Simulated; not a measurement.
# GeCu2AgS4, BLYP +U: a self-consistent calculation at fixed positions

Program: an electronic-structure code (development build), plane waves with its own PAW datasets. The cell is a crystal's, with a point defect. It was generated, and needn't be a real material.

## Input

Lengths are in Å, energies in eV and positions fractional. Keys for the starting density, mixing and convergence are left out.

```yaml
crystal:
  lattice:
    - [-0.064907, 5.300964, 0.071738]
    - [5.388587, -0.064907, -0.003559]
    - [2.665343, 2.54741, -5.461241]
  atoms:
    - { symbol: Ge, position: [0.25172, 0.746947, 0.517235] }
    - { symbol: Cu, position: [0.763699, 0.27339, 0.492573], spin: 1, spin_axis: [-0.14913, -0.35489, -0.92294] }
    - { symbol: Cu, position: [0.510628, 0.475236, 0.004827], spin: 1, spin_axis: [0.08839, -0.7587, -0.64541] }
    - { symbol: Ag, position: [0.003753, 0.99435, 0.010657] }
    - { symbol: S, position: [0.375564, 0.370584, 0.750196] }
    - { symbol: S, position: [0.629265, 0.144064, 0.249976] }
    - { symbol: S, position: [0.870246, 0.885222, 0.751388] }
    - { symbol: S, position: [0.107395, 0.598432, 0.245298] }
kpoints:
  mp_grid: { grid: [4, 4, 4], shift: [0.0, 0.0, 0.5] }
magnetization:
  noncollinear: true
  spin_orbit: false
scf:
  occupations: { method: gaussian, width: 0.2378 }
hamiltonian:
  pseudopotentials: { kind: paw }
  xc: blyp
  hubbard:
    projectors: all-electron-ortho-atomic
    sites: [{ species: Cu, l: d, u_eff: 6.53 }]
basis:
  ecutwfc: 420
```

## Result

- Free energy: -28805.7014 eV per cell, -3600.7127 eV per atom (its zero depends on the PAW datasets)
- Energy extrapolated to zero smearing: -28805.6566 eV per cell
- Valence electrons: 95
- k-points at the start of the run: 64
- Spin: spinor wavefunctions, with every site's spin moment under 0.01 μB

Electrons near each atom are the smooth valence density's integral over a sphere (radii in Å: Ge 1.40, Cu 1.40, Ag 1.40, S 1.32). The spheres may overlap, only waves up to 11 Å⁻¹ are summed, and the values aren't ionic charges.

| Atom | Electrons |
|---|---|
| Ge 1 | 12.88 |
| Cu 2 | 18.97 |
| Cu 3 | 18.81 |
| Ag 4 | 18.43 |
| S 5 | 5.47 |
| S 6 | 5.45 |
| S 7 | 5.39 |
| S 8 | 5.50 |

Eigenvalues of the Hubbard occupation matrices (spin and orbital together):

- Cu 2 3d: 0.97 0.97 0.98 0.98 0.98 0.98 0.99 0.99 0.99 0.99
- Cu 3 3d: 0.97 0.97 0.98 0.98 0.98 0.98 0.99 0.99 0.99 0.99

Long-wave Fourier components of the smooth valence density, as its integral over the cell times exp(-iG·r), in electrons:

| h k l | d, Å | Re | Im |
|---|---|---|---|
| 0 0 1 | 5.494 | 4.66 | -1.16 |
| 0 1 1 | 4.839 | -0.92 | 3.87 |
| 0 1 0 | 4.836 | -4.12 | -8.36 |
| 1 0 0 | 4.822 | 0.66 | 6.52 |
| 1 0 1 | 4.724 | 0.12 | -5.71 |
| 1 -1 0 | 3.824 | 3.52 | -4.95 |
| 1 1 1 | 3.733 | 3.92 | 4.77 |
| 1 -1 -1 | 3.168 | 52.8 | -13.2 |
| 1 1 0 | 3.114 | 51.6 | 9.12 |
| 1 -1 1 | 3.110 | 51.3 | 6.03 |
| 1 1 2 | 3.062 | 51.9 | -15.8 |
| 1 0 -1 | 3.051 | -5.02 | -3.71 |
| 0 1 2 | 3.030 | -0.46 | -7.06 |
| 0 1 -1 | 3.028 | 2.59 | 2.93 |

This state isn't known to be the ground state.
